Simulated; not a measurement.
# RhAl, r2SCAN: a self-consistent calculation at fixed positions

Program: an electronic-structure code (development build), plane waves with its own PAW datasets. The cell is a known structure type with other elements put in, at an estimated volume. It was generated, and needn't be a real material.

## Input

Lengths are in Å, energies in eV and positions fractional. Keys for the starting density, mixing and convergence are left out.

```yaml
crystal:
  lattice:
    - [3.03283741, 0.0, 0.0]
    - [-1.5164187, 2.62651751, 0.0]
    - [0.0, 0.0, 2.95807505]
  atoms:
    - { symbol: Rh, position: [0.0, 0.0, 0.0] }
    - { symbol: Al, position: [0.66667, 0.33333, 0.5] }
kpoints:
  mp_grid: { grid: [7, 7, 6], shift: [0.0, 0.0, 0.0] }
magnetization:
  spin_polarized: false
scf:
  occupations: { method: tetrahedron }
  lower_state_search: "off"
hamiltonian:
  pseudopotentials: { kind: paw }
  xc: r2scan
basis:
  ecutwfc: 500
```

## Result

- Free energy: -6956.1724 eV per cell, -3478.0862 eV per atom (its zero depends on the PAW datasets)
- Valence electrons: 20
- k-points at the start of the run: 32
- Spin: not polarised

Electrons near each atom are the smooth valence density's integral over a sphere (radii in Å: Rh 1.40, Al 1.40). The spheres may overlap, only waves up to 11 Å⁻¹ are summed, and the values aren't ionic charges.

| Atom | Electrons |
|---|---|
| Rh 1 | 17.07 |
| Al 2 | 3.56 |

Long-wave Fourier components of the smooth valence density, as its integral over the cell times exp(-iG·r), in electrons:

| h k l | d, Å | Re | Im |
|---|---|---|---|
| 0 0 1 | 2.958 | 10.1 | 0.00 |
| 0 1 0 | 2.627 | 9.39 | -0.24 |
| 1 0 0 | 2.627 | 9.39 | 0.24 |
| 1 -1 0 | 2.627 | 9.39 | -0.24 |
| 0 1 1 | 1.964 | 6.38 | -0.14 |
| 0 1 -1 | 1.964 | 6.38 | -0.14 |
| 1 0 1 | 1.964 | 6.38 | 0.14 |
| 1 0 -1 | 1.964 | 6.38 | 0.14 |
| 1 -1 1 | 1.964 | 6.38 | -0.14 |
| 1 -1 -1 | 1.964 | 6.38 | -0.14 |
| 1 1 0 | 1.516 | 3.70 | 0.00 |
| 1 -2 0 | 1.516 | 3.70 | 0.00 |
| 2 -1 0 | 1.516 | 3.70 | 0.00 |
| 0 0 2 | 1.479 | 3.51 | 0.00 |

This state isn't known to be the ground state.
